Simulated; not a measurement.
# Ag2Se2Be2, a composed functional: a self-consistent calculation at fixed positions

Program: an electronic-structure code (development build), plane waves with its own PAW datasets. The cell is a known structure type with other elements put in, at an estimated volume. It was generated, and needn't be a real material.

## Input

Lengths are in Å, energies in eV and positions fractional. Keys for the starting density, mixing and convergence are left out.

```yaml
crystal:
  lattice:
    - [3.892043, 0.0, 0.0]
    - [0.0, 3.892043, 0.0]
    - [0.0, 0.0, 6.535532]
  atoms:
    - { symbol: Ag, position: [0.0, 0.0, 0.0] }
    - { symbol: Ag, position: [0.5, 0.5, 0.0] }
    - { symbol: Se, position: [0.0, 0.5, 0.2158] }
    - { symbol: Se, position: [0.5, 0.0, 0.7842] }
    - { symbol: Be, position: [0.0, 0.5, 0.6579] }
    - { symbol: Be, position: [0.5, 0.0, 0.3421] }
kpoints:
  mp_grid: { grid: [3, 3, 2], shift: [0, 0, 0] }
magnetization:
  spin_polarized: false
scf:
  occupations: { method: fermi_dirac, width: 0.0782 }
hamiltonian:
  pseudopotentials: { kind: paw }
  xc: { preset: r2scan0, exx: 0.388 }
basis:
  ecutwfc: 500
```

## Result

The hybrid ran on the mesh above. Its free energy and density were then corrected to a 5×5×3 mesh, by adding the change that an r2SCAN run showed between the two meshes.

- Free energy: -26339.8388 eV per cell, -4389.9731 eV per atom (its zero depends on the PAW datasets)
- Valence electrons: 74
- k-points at the start of the run: 6
- Spin: not polarised

Electrons near each atom are the smooth valence density's integral over a sphere (radii in Å: Ag 1.40, Se 1.40, Be 1.31). The spheres may overlap, only waves up to 11 Å⁻¹ are summed, and the values aren't ionic charges.

| Atom | Electrons |
|---|---|
| Ag 1 | 18.72 |
| Ag 2 | 18.72 |
| Se 3 | 15.46 |
| Se 4 | 15.46 |
| Be 5 | 1.18 |
| Be 6 | 1.18 |

Long-wave Fourier components of the smooth valence density, as its integral over the cell times exp(-iG·r), in electrons:

| h k l | d, Å | Re | Im |
|---|---|---|---|
| 0 0 1 | 6.535 | 39.1 | 0.00 |
| 0 1 1 | 3.344 | 0.00 | 21.8 |
| 0 1 -1 | 3.344 | 0.00 | -21.8 |
| 1 0 1 | 3.344 | 0.00 | -21.8 |
| 1 0 -1 | 3.344 | 0.00 | 21.8 |
| 0 0 2 | 3.268 | 5.38 | 0.00 |
| 1 1 0 | 2.752 | 2.63 | 0.00 |
| 1 -1 0 | 2.752 | 2.63 | 0.00 |
| 1 1 1 | 2.536 | 18.1 | 0.00 |
| 1 1 -1 | 2.536 | 18.1 | 0.00 |
| 1 -1 1 | 2.536 | 18.1 | 0.00 |
| 1 -1 -1 | 2.536 | 18.1 | 0.00 |
| 0 1 2 | 2.503 | 0.00 | 8.11 |
| 0 1 -2 | 2.503 | 0.00 | -8.11 |

This state isn't known to be the ground state.
